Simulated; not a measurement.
# ZrZn2, revPBE: a self-consistent calculation at fixed positions

Program: an electronic-structure code (development build), plane waves with its own PAW datasets. The cell is a known structure type with other elements put in, then strained and with its atoms displaced. It was generated, and needn't be a real material.

## Input

Lengths are in Å, energies in eV and positions fractional. Keys for the starting density, mixing and convergence are left out.

```yaml
crystal:
  lattice:
    - [3.784713, -0.001773, -0.04529]
    - [-1.893892, 3.379869, 0.07563]
    - [-0.044966, 0.060745, 3.830265]
  atoms:
    - { symbol: Zr, position: [0.059243, 0.010202, 0.006529] }
    - { symbol: Zn, position: [0.350568, 0.663861, 0.464986] }
    - { symbol: Zn, position: [0.660283, 0.373142, 0.50828] }
kpoints:
  mp_grid: { grid: [5, 5, 5], shift: [0.5, 0.0, 0.5] }
magnetization:
  spin_polarized: false
scf:
  occupations: { method: fermi_dirac }
  lower_state_search: "off"
hamiltonian:
  pseudopotentials: { kind: paw }
  xc: revpbe
basis:
  ecutwfc: 420
```

## Result

- Free energy: -10833.6889 eV per cell, -3611.2296 eV per atom (its zero depends on the PAW datasets)
- Energy extrapolated to zero smearing: -10833.6477 eV per cell
- Valence electrons: 36
- k-points at the start of the run: 63
- Spin: not polarised

Electrons near each atom are the smooth valence density's integral over a sphere (radii in Å: Zr 1.40, Zn 1.40). The spheres may overlap, only waves up to 11 Å⁻¹ are summed, and the values aren't ionic charges.

| Atom | Electrons |
|---|---|
| Zr 1 | 9.94 |
| Zn 2 | 12.09 |
| Zn 3 | 12.09 |

Long-wave Fourier components of the smooth valence density, as the integral over the cell of the density times exp(-iG·r), in electrons:

| h k l | d, Å | Re | Im |
|---|---|---|---|
| 0 0 1 | 3.828 | -11.3 | -1.91 |
| 0 1 0 | 3.378 | -4.25 | 0.85 |
| 1 -1 0 | 3.302 | 0.77 | -2.47 |
| 1 0 0 | 3.301 | -3.94 | -2.06 |
| 0 1 1 | 2.573 | 15.7 | -0.86 |
| 1 -1 -1 | 2.546 | 7.22 | -1.24 |
| 1 0 -1 | 2.506 | 14.3 | -2.65 |
| 0 1 -1 | 2.494 | 11.9 | -1.59 |
| 1 0 1 | 2.493 | 10.8 | -1.47 |
| 1 -1 1 | 2.457 | 10.5 | -0.42 |
| 1 -2 0 | 1.935 | 14.2 | 1.54 |
| 1 1 0 | 1.935 | 14.8 | -3.10 |
| 0 0 2 | 1.914 | 14.4 | 1.73 |
| 2 -1 0 | 1.892 | 13.7 | -1.26 |

This state isn't known to be the ground state.
